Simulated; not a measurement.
# Ti2Cd, PBEsol: a self-consistent calculation at fixed positions

Program: an electronic-structure code (development build), plane waves with its own PAW datasets. The cell is strained, with displaced atoms. It was generated, and needn't be a real material.

## Input

Lengths are in Å, energies in eV and positions fractional. Keys for the starting density, mixing and convergence are left out.

```yaml
crystal:
  lattice:
    - [0.035568, 2.860579, -0.021249]
    - [2.934119, 0.035568, -6.9e-05]
    - [1.485005, 1.497841, -6.970329]
  atoms:
    - { symbol: Ti, position: [0.352783, 0.322443, 0.325055], spin: 1, spin_axis: [1.0, 0.0, 0.0] }
    - { symbol: Ti, position: [0.768047, 0.786898, 0.62189], spin: 1, spin_axis: [-0.5, 0.86602, 0.0] }
    - { symbol: Cd, position: [0.872658, 0.979987, 0.983435] }
kpoints:
  mp_grid: { grid: [6, 6, 3], shift: [0.5, 0.0, 0.5] }
magnetization:
  noncollinear: true
  spin_orbit: false
scf:
  occupations: { method: gaussian, width: 0.023 }
hamiltonian:
  pseudopotentials: { kind: paw }
  xc: pbesol
basis:
  ecutwfc: 420
```

## Result

- Free energy: -13131.5596 eV per cell, -4377.1865 eV per atom (its zero depends on the PAW datasets)
- Energy extrapolated to zero smearing: -13131.5592 eV per cell
- Valence electrons: 44
- k-points at the start of the run: 54
- Spin: spinor wavefunctions
- Total spin moment of the cell: about (0.0, 0.0, 0.0) μB

Electrons near each atom are the smooth valence density's integral over a sphere (radii in Å: Ti 1.40, Cd 1.40). The spheres may overlap, only waves up to 11 Å⁻¹ are summed, and the values aren't ionic charges. The spin moments are the program's own, under a smooth weight round each atom that overlaps its neighbours', so an atom can show some of a neighbour's spin and they needn't add up to the total.

| Atom | Electrons | Spin moment (x, y, z), μB |
|---|---|---|
| Ti 1 | 10.84 | 0.01, 0.01, 0.00 |
| Ti 2 | 10.82 | 0.01, 0.02, 0.00 |
| Cd 3 | 18.87 | 0.00, 0.00, 0.00 |

Long-wave Fourier components of the smooth valence density, as its integral over the cell times exp(-iG·r), in electrons:

| h k l | d, Å | Re | Im |
|---|---|---|---|
| 0 0 1 | 6.959 | 5.59 | -0.23 |
| 0 0 2 | 3.480 | 10.1 | 1.57 |
| 0 1 0 | 2.870 | 11.5 | 2.14 |
| 0 1 1 | 2.870 | 2.65 | 4.78 |
| 1 0 1 | 2.809 | -0.31 | 11.9 |
| 1 0 0 | 2.793 | 5.60 | 10.5 |
| 0 1 -1 | 2.480 | 20.7 | -4.87 |
| 0 1 2 | 2.479 | 22.9 | 3.66 |
| 1 0 2 | 2.450 | 18.1 | 9.10 |
| 1 0 -1 | 2.419 | 18.0 | 1.50 |
| 0 0 3 | 2.320 | 19.7 | 8.46 |
| 1 1 1 | 2.073 | 12.2 | 3.69 |
| 1 -1 0 | 2.023 | 17.0 | 5.48 |
| 0 1 -2 | 2.019 | 2.25 | 4.85 |

This state isn't known to be the ground state.
